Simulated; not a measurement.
# Li4Ag2AlMn, PBE: a self-consistent calculation at fixed positions

Program: an electronic-structure code (development build), plane waves with its own PAW datasets. The cell is a crystal's, with a point defect. It was generated, and needn't be a real material.

## Input

Lengths are in Å, energies in eV and positions fractional. Keys for the starting density, mixing and convergence are left out.

```yaml
crystal:
  lattice:
    - [-3.233628, 0.038908, 3.230885]
    - [3.224837, -0.046427, 3.222094]
    - [-0.085335, 6.422481, -0.007519]
  atoms:
    - { symbol: Li, position: [0.002057, 0.010486, 0.500702] }
    - { symbol: Li, position: [0.497737, 0.502489, 0.008714] }
    - { symbol: Ag, position: [0.996754, 0.495535, 0.751104] }
    - { symbol: Ag, position: [0.498726, 0.998027, 0.252802] }
    - { symbol: Al, position: [0.000146, 0.007948, 0.993956] }
    - { symbol: Mn, position: [0.484547, 0.497083, 0.502606] }
    - { symbol: Li, position: [0.995338, 0.500837, 0.243399] }
    - { symbol: Li, position: [0.497272, 0.006929, 0.750386] }
kpoints:
  mp_grid: { grid: [4, 4, 3], shift: [0.0, 0.0, 0.0] }
magnetization:
  spin_polarized: false
scf:
  occupations: { method: fermi_dirac }
  lower_state_search: "off"
hamiltonian:
  pseudopotentials: { kind: paw }
  xc: pbe
basis:
  ecutwfc: 420
```

## Result

- Free energy: -20434.6912 eV per cell, -2554.3364 eV per atom (its zero depends on the PAW datasets)
- Energy extrapolated to zero smearing: -20434.5302 eV per cell
- Valence electrons: 68
- k-points at the start of the run: 26
- Spin: not polarised

Electrons near each atom are the smooth valence density's integral over a sphere (radii in Å: Li 1.40, Ag 1.40, Al 1.40, Mn 1.40). The spheres may overlap, only waves up to 11 Å⁻¹ are summed, and the values aren't ionic charges.

| Atom | Electrons |
|---|---|
| Li 1 | 2.71 |
| Li 2 | 2.72 |
| Ag 3 | 18.09 |
| Ag 4 | 18.08 |
| Al 5 | 1.90 |
| Mn 6 | 14.07 |
| Li 7 | 2.69 |
| Li 8 | 2.70 |

Long-wave Fourier components of the smooth valence density, as its integral over the cell times exp(-iG·r), in electrons:

| h k l | d, Å | Re | Im |
|---|---|---|---|
| 0 0 1 | 6.421 | -11.7 | 0.18 |
| 1 0 0 | 4.571 | -11.1 | -1.07 |
| 0 1 0 | 4.558 | -11.1 | -0.77 |
| 1 0 1 | 3.754 | 8.55 | 25.9 |
| 0 1 -1 | 3.753 | 7.32 | 25.1 |
| 1 0 -1 | 3.694 | 9.04 | -23.4 |
| 0 1 1 | 3.681 | 8.61 | -24.2 |
| 1 -1 0 | 3.228 | -15.1 | 1.03 |
| 1 1 0 | 3.227 | -15.1 | 0.15 |
| 0 0 2 | 3.210 | -15.0 | -0.03 |
| 1 -1 1 | 2.916 | -9.70 | -0.73 |
| 1 1 -1 | 2.886 | -9.85 | -1.15 |
| 1 1 1 | 2.880 | -9.37 | -0.95 |
| 1 -1 -1 | 2.854 | -9.60 | -0.90 |

This state isn't known to be the ground state.
